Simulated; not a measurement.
# MgN2Be2, PBE: a self-consistent calculation at fixed positions

Program: an electronic-structure code (development build), plane waves with its own PAW datasets. The cell is strained, with displaced atoms. It was generated, and needn't be a real material.

## Input

Lengths are in Å, energies in eV and positions fractional. Keys for the starting density, mixing and convergence are left out.

```yaml
crystal:
  lattice:
    - [1.550839, 2.647324, -0.026623]
    - [-1.418972, 2.571191, -0.055876]
    - [0.050363, -0.082003, 5.140437]
  atoms:
    - { symbol: Mg, position: [0.942573, 0.020479, 0.992861] }
    - { symbol: "N", position: [0.365984, 0.392964, 0.263551] }
    - { symbol: "N", position: [0.643269, 0.735155, 0.754389] }
    - { symbol: Be, position: [0.267402, 0.395439, 0.607048] }
    - { symbol: Be, position: [0.597563, 0.778179, 0.376447] }
kpoints:
  mp_grid: { grid: [7, 7, 4], shift: [0.0, 0.5, 0.5] }
magnetization:
  spin_polarized: false
scf:
  occupations: { method: fermi_dirac }
  lower_state_search: "off"
hamiltonian:
  pseudopotentials: { kind: paw }
  xc: pbe
basis:
  ecutwfc: 420
```

## Result

- Free energy: -2881.3023 eV per cell, -576.2605 eV per atom (its zero depends on the PAW datasets)
- Energy extrapolated to zero smearing: -2881.3023 eV per cell
- Valence electrons: 24
- k-points at the start of the run: 98
- Spin: not polarised

Electrons near each atom are the smooth valence density's integral over a sphere (radii in Å: Mg 1.40, N 1.02, Be 1.31). The spheres may overlap, only waves up to 11 Å⁻¹ are summed, and the values aren't ionic charges.

| Atom | Electrons |
|---|---|
| Mg 1 | 9.89 |
| N 2 | 5.11 |
| N 3 | 5.04 |
| Be 4 | 3.08 |
| Be 5 | 3.35 |

Long-wave Fourier components of the smooth valence density, as the integral over the cell of the density times exp(-iG·r), in electrons:

| h k l | d, Å | Re | Im |
|---|---|---|---|
| 0 0 1 | 5.138 | 6.42 | 0.32 |
| 1 0 0 | 2.637 | 1.83 | 2.35 |
| 1 1 0 | 2.606 | 3.97 | 2.61 |
| 0 0 2 | 2.569 | 0.60 | 1.32 |
| 0 1 0 | 2.523 | 3.73 | 0.37 |
| 1 1 -1 | 2.355 | 2.04 | 2.97 |
| 1 0 1 | 2.348 | 2.19 | 3.12 |
| 1 0 -1 | 2.344 | 10.2 | 2.01 |
| 0 1 -1 | 2.295 | 10.5 | -2.57 |
| 1 1 1 | 2.294 | 10.4 | -0.63 |
| 0 1 1 | 2.235 | 2.52 | 1.29 |
| 1 1 -2 | 1.860 | 6.77 | 0.31 |
| 1 0 2 | 1.842 | 7.23 | 1.94 |
| 1 0 -2 | 1.838 | 7.40 | 1.70 |

This state isn't known to be the ground state.
